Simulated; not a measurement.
# CNH2, r2SCAN: a self-consistent calculation at fixed positions

Program: an electronic-structure code (development build), plane waves with its own PAW datasets. The system is an isolated atom, molecule or cluster in a periodic box.

## Input

Lengths are in Å, energies in eV and positions fractional. Keys for the starting density, mixing and convergence are left out.

```yaml
crystal:
  lattice:
    - [10.465208, 0.0, 0.0]
    - [0.0, 10.095374, 0.0]
    - [0.0, 0.0, 9.188282]
  atoms:
    - { symbol: C, position: [0.496146991, 0.417205463, 0.461644675], spin: 1.0 }
    - { symbol: "N", position: [0.415293041, 0.507258676, 0.473359049] }
    - { symbol: H, position: [0.584706959, 0.418504685, 0.525066359] }
    - { symbol: H, position: [0.426259379, 0.582794537, 0.538355325] }
kpoints:
  mp_grid: { grid: [1, 1, 1], shift: [0.0, 0.0, 0.0] }
magnetization:
  spin_polarized: true
scf:
  occupations: { method: fermi_dirac }
hamiltonian:
  pseudopotentials: { kind: paw }
  xc: r2scan
basis:
  ecutwfc: 500
```

## Result

- Free energy: -665.6404 eV per cell, -166.4101 eV per atom (its zero depends on the PAW datasets)
- Energy extrapolated to zero smearing: -665.6404 eV per cell
- Valence electrons: 11
- k-points at the start of the run: 1
- Spin: collinear
- Total spin moment of the cell: about 1.0 μB

Electrons near each atom are the smooth valence density's integral over a sphere (radii in Å: C 1.06, N 1.02, H 0.66). The spheres may overlap, only waves up to 11 Å⁻¹ are summed, and the values aren't ionic charges. The spin moments are the program's own, from other spheres that don't overlap.

| Atom | Electrons | Spin moment, μB |
|---|---|---|
| C 1 | 4.45 | 0.14 |
| N 2 | 5.46 | 0.04 |
| H 3 | 0.84 | 0.06 |
| H 4 | 1.02 | 0.03 |

Long-wave Fourier components of the smooth valence density, as its integral over the cell times exp(-iG·r), in electrons:

| h k l | d, Å | Re | Im |
|---|---|---|---|
| 1 0 0 | 10.465 | -9.61 | -2.61 |
| 0 1 0 | 10.095 | -9.78 | -1.75 |
| 0 0 1 | 9.188 | -10.2 | -1.49 |
| 1 1 0 | 7.266 | 8.95 | 4.18 |
| 1 -1 0 | 7.266 | 8.07 | 0.84 |
| 1 0 1 | 6.905 | 8.45 | 3.76 |
| 1 0 -1 | 6.905 | 9.34 | 1.11 |
| 0 1 1 | 6.795 | 8.66 | 2.90 |
| 0 1 -1 | 6.795 | 9.49 | 0.26 |
| 1 1 1 | 5.699 | -7.49 | -4.97 |
| 1 1 -1 | 5.699 | -9.14 | -2.73 |
| 1 -1 1 | 5.699 | -7.46 | -2.03 |
| 1 -1 -1 | 5.699 | -7.51 | 0.38 |
| 2 0 0 | 5.233 | 6.23 | 3.99 |

This state isn't known to be the ground state.
